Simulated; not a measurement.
# Ni4SnAs2, LDA with spin-orbit coupling: a self-consistent calculation at fixed positions

Program: an electronic-structure code (development build), plane waves with its own PAW datasets. The cell is a known structure type with other elements put in, then strained and with its atoms displaced. It was generated, and needn't be a real material.

## Input

Lengths are in Å, energies in eV and positions fractional. Keys for the starting density, mixing and convergence are left out.

```yaml
crystal:
  lattice:
    - [4.019271, 0.000551, 0.010737]
    - [-2.009158, 3.478937, -0.021384]
    - [-1.989667, 1.12534, 7.503719]
  atoms:
    - { symbol: Ni, position: [0.448635, 0.574699, 0.300628], spin: 2, spin_axis: [-0.25365, 0.14346, 0.9566] }
    - { symbol: Ni, position: [0.55508, 0.389388, 0.680648], spin: 2, spin_axis: [-0.25365, 0.14346, 0.9566] }
    - { symbol: Ni, position: [0.107845, 0.851895, 0.427729], spin: 2, spin_axis: [-0.25365, 0.14346, 0.9566] }
    - { symbol: Ni, position: [0.82398, 0.11141, 0.56616], spin: 2, spin_axis: [-0.25365, 0.14346, 0.9566] }
    - { symbol: Sn, position: [0.992482, 0.002022, 0.998947] }
    - { symbol: As, position: [0.286635, 0.773919, 0.773237] }
    - { symbol: As, position: [0.723173, 0.234952, 0.244774] }
kpoints:
  mp_grid: { grid: [5, 5, 3], shift: [0.0, 0.0, 0.5] }
magnetization:
  noncollinear: true
  spin_orbit: true
scf:
  occupations: { method: cold, width: 0.0269 }
hamiltonian:
  pseudopotentials: { kind: paw_fr }
  xc: lda
basis:
  ecutwfc: 420
```

## Result

- Free energy: -38523.4942 eV per cell, -5503.3563 eV per atom (its zero depends on the PAW datasets)
- Energy extrapolated to zero smearing: -38523.4940 eV per cell
- Valence electrons: 116
- k-points at the start of the run: 75
- Spin: spinor wavefunctions, with every site's spin moment under 0.01 μB

Electrons near each atom are the smooth valence density's integral over a sphere (radii in Å: Ni 1.38, Sn 1.40, As 1.40). The spheres may overlap, only waves up to 11 Å⁻¹ are summed, and the values aren't ionic charges.

| Atom | Electrons |
|---|---|
| Ni 1 | 17.90 |
| Ni 2 | 17.87 |
| Ni 3 | 17.71 |
| Ni 4 | 17.77 |
| Sn 5 | 12.15 |
| As 6 | 14.34 |
| As 7 | 14.36 |

Long-wave Fourier components of the smooth valence density, as its integral over the cell times exp(-iG·r), in electrons:

| h k l | d, Å | Re | Im |
|---|---|---|---|
| 0 0 1 | 7.514 | -28.6 | -1.40 |
| 0 0 2 | 3.757 | -15.0 | 0.85 |
| 0 1 0 | 3.443 | 7.37 | -0.65 |
| 1 0 0 | 3.440 | -4.93 | 4.75 |
| 1 -1 -1 | 3.434 | -3.07 | 6.81 |
| 1 -1 0 | 3.334 | 0.85 | -1.96 |
| 1 0 -1 | 3.326 | -0.64 | -2.85 |
| 0 1 1 | 3.316 | 2.12 | 4.51 |
| 0 1 -1 | 2.973 | -2.68 | -2.30 |
| 1 0 1 | 2.962 | 4.54 | -6.82 |
| 1 -1 -2 | 2.949 | 7.45 | 0.52 |
| 1 -1 1 | 2.767 | 10.2 | -1.14 |
| 1 0 -2 | 2.755 | 15.1 | -2.15 |
| 0 1 2 | 2.742 | 4.84 | 1.73 |

This state isn't known to be the ground state.
